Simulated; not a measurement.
# Ti2Cd2, PBE with spin-orbit coupling: a self-consistent calculation at fixed positions

Program: an electronic-structure code (development build), plane waves with its own PAW datasets. The cell matches entry 1525204 of the Crystallography Open Database, at 0.991 times its volume per atom.

## Input

Lengths are in Å, energies in eV and positions fractional. Keys for the starting density, mixing and convergence are left out.

```yaml
crystal:
  lattice:
    - [2.895666, 0.0, 0.0]
    - [0.0, 2.895666, 0.0]
    - [0.0, 0.0, 8.928303]
  atoms:
    - { symbol: Ti, position: [0.0, 0.5, 0.608] }
    - { symbol: Ti, position: [0.5, 0.0, 0.392] }
    - { symbol: Cd, position: [0.0, 0.5, 0.13] }
    - { symbol: Cd, position: [0.5, 0.0, 0.87] }
kpoints:
  mp_grid: { grid: [6, 6, 2], shift: [0.5, 0.5, 0.0] }
magnetization:
  noncollinear: true
  spin_orbit: true
scf:
  occupations: { method: fermi_dirac }
hamiltonian:
  pseudopotentials: { kind: paw_fr }
  xc: pbe
basis:
  ecutwfc: 420
```

## Result

- Free energy: -21514.0427 eV per cell, -5378.5107 eV per atom (its zero depends on the PAW datasets)
- Energy extrapolated to zero smearing: -21513.9975 eV per cell
- Valence electrons: 64
- k-points at the start of the run: 12
- Spin: spinor wavefunctions, with every site's spin moment under 0.01 μB

Electrons near each atom are the smooth valence density's integral over a sphere (radii in Å: Ti 1.40, Cd 1.40). The spheres may overlap, only waves up to 11 Å⁻¹ are summed, and the values aren't ionic charges.

| Atom | Electrons |
|---|---|
| Ti 1 | 10.89 |
| Ti 2 | 10.89 |
| Cd 3 | 18.86 |
| Cd 4 | 18.86 |

Long-wave Fourier components of the smooth valence density, as its integral over the cell times exp(-iG·r), in electrons:

| h k l | d, Å | Re | Im |
|---|---|---|---|
| 0 0 1 | 8.928 | 8.49 | 0.00 |
| 0 0 2 | 4.464 | 2.00 | 0.00 |
| 0 0 3 | 2.976 | -14.3 | 0.00 |
| 0 1 1 | 2.754 | 0.00 | 10.0 |
| 0 1 -1 | 2.754 | 0.00 | -10.0 |
| 1 0 1 | 2.754 | 0.00 | -10.0 |
| 1 0 -1 | 2.754 | 0.00 | 10.0 |
| 0 1 2 | 2.429 | 0.00 | 34.3 |
| 0 1 -2 | 2.429 | 0.00 | -34.3 |
| 1 0 2 | 2.429 | 0.00 | -34.3 |
| 1 0 -2 | 2.429 | 0.00 | 34.3 |
| 0 0 4 | 2.232 | -30.6 | 0.00 |
| 0 1 3 | 2.075 | 0.00 | 3.22 |
| 0 1 -3 | 2.075 | 0.00 | -3.22 |

This state isn't known to be the ground state.
